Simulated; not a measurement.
# Hf2Lu, a composed functional: a self-consistent calculation at fixed positions

Program: an electronic-structure code (development build), plane waves with its own PAW datasets. The cell is a known structure type with other elements put in, at an estimated volume. It was generated, and needn't be a real material.

## Input

Lengths are in Å, energies in eV and positions fractional. Keys for the starting density, mixing and convergence are left out.

```yaml
crystal:
  lattice:
    - [0.0, 3.354506, 0.0]
    - [3.354506, 0.0, 0.0]
    - [1.677253, 1.677253, -6.024851]
  atoms:
    - { symbol: Hf, position: [0.34, 0.34, 0.32] }
    - { symbol: Hf, position: [0.66, 0.66, 0.68] }
    - { symbol: Lu, position: [0.0, 0.0, 0.0] }
kpoints:
  mp_grid: { grid: [6, 6, 3], shift: [0.5, 0.5, 0.0] }
magnetization:
  spin_polarized: false
scf:
  occupations: { method: fermi_dirac }
  lower_state_search: "off"
hamiltonian:
  pseudopotentials: { kind: paw }
  xc:
    exchange: { pbe: { weight: 1.0, kappa: 1.208, mu: 0.1487 } }
    correlation: { pbe: { weight: 1.0, beta: 0.0826 } }
basis:
  ecutwfc: 420
```

## Result

- Free energy: -45861.1646 eV per cell, -15287.0549 eV per atom (its zero depends on the PAW datasets)
- Energy extrapolated to zero smearing: -45861.0939 eV per cell
- Valence electrons: 77
- k-points at the start of the run: 33
- Spin: not polarised

Electrons near each atom are the smooth valence density's integral over a sphere (radii in Å: Hf 1.40, Lu 1.40). The spheres may overlap, only waves up to 11 Å⁻¹ are summed, and the values aren't ionic charges.

| Atom | Electrons |
|---|---|
| Hf 1 | 23.95 |
| Hf 2 | 23.95 |
| Lu 3 | 23.18 |

Long-wave Fourier components of the smooth valence density, as its integral over the cell times exp(-iG·r), in electrons:

| h k l | d, Å | Re | Im |
|---|---|---|---|
| 0 0 1 | 6.025 | 2.67 | 0.00 |
| 0 1 0 | 3.232 | -1.55 | 0.00 |
| 0 1 1 | 3.232 | -1.55 | 0.00 |
| 1 0 0 | 3.232 | -1.55 | 0.00 |
| 1 0 1 | 3.232 | -1.55 | 0.00 |
| 0 0 2 | 3.012 | -4.92 | 0.00 |
| 0 1 2 | 2.575 | 46.2 | 0.00 |
| 0 1 -1 | 2.575 | 46.2 | 0.00 |
| 1 0 2 | 2.575 | 46.2 | 0.00 |
| 1 0 -1 | 2.575 | 46.2 | 0.00 |
| 1 1 1 | 2.372 | 43.5 | 0.00 |
| 1 -1 0 | 2.372 | 43.5 | 0.00 |
| 1 1 0 | 2.207 | 2.28 | 0.00 |
| 1 1 2 | 2.207 | 2.28 | 0.00 |

This state isn't known to be the ground state.
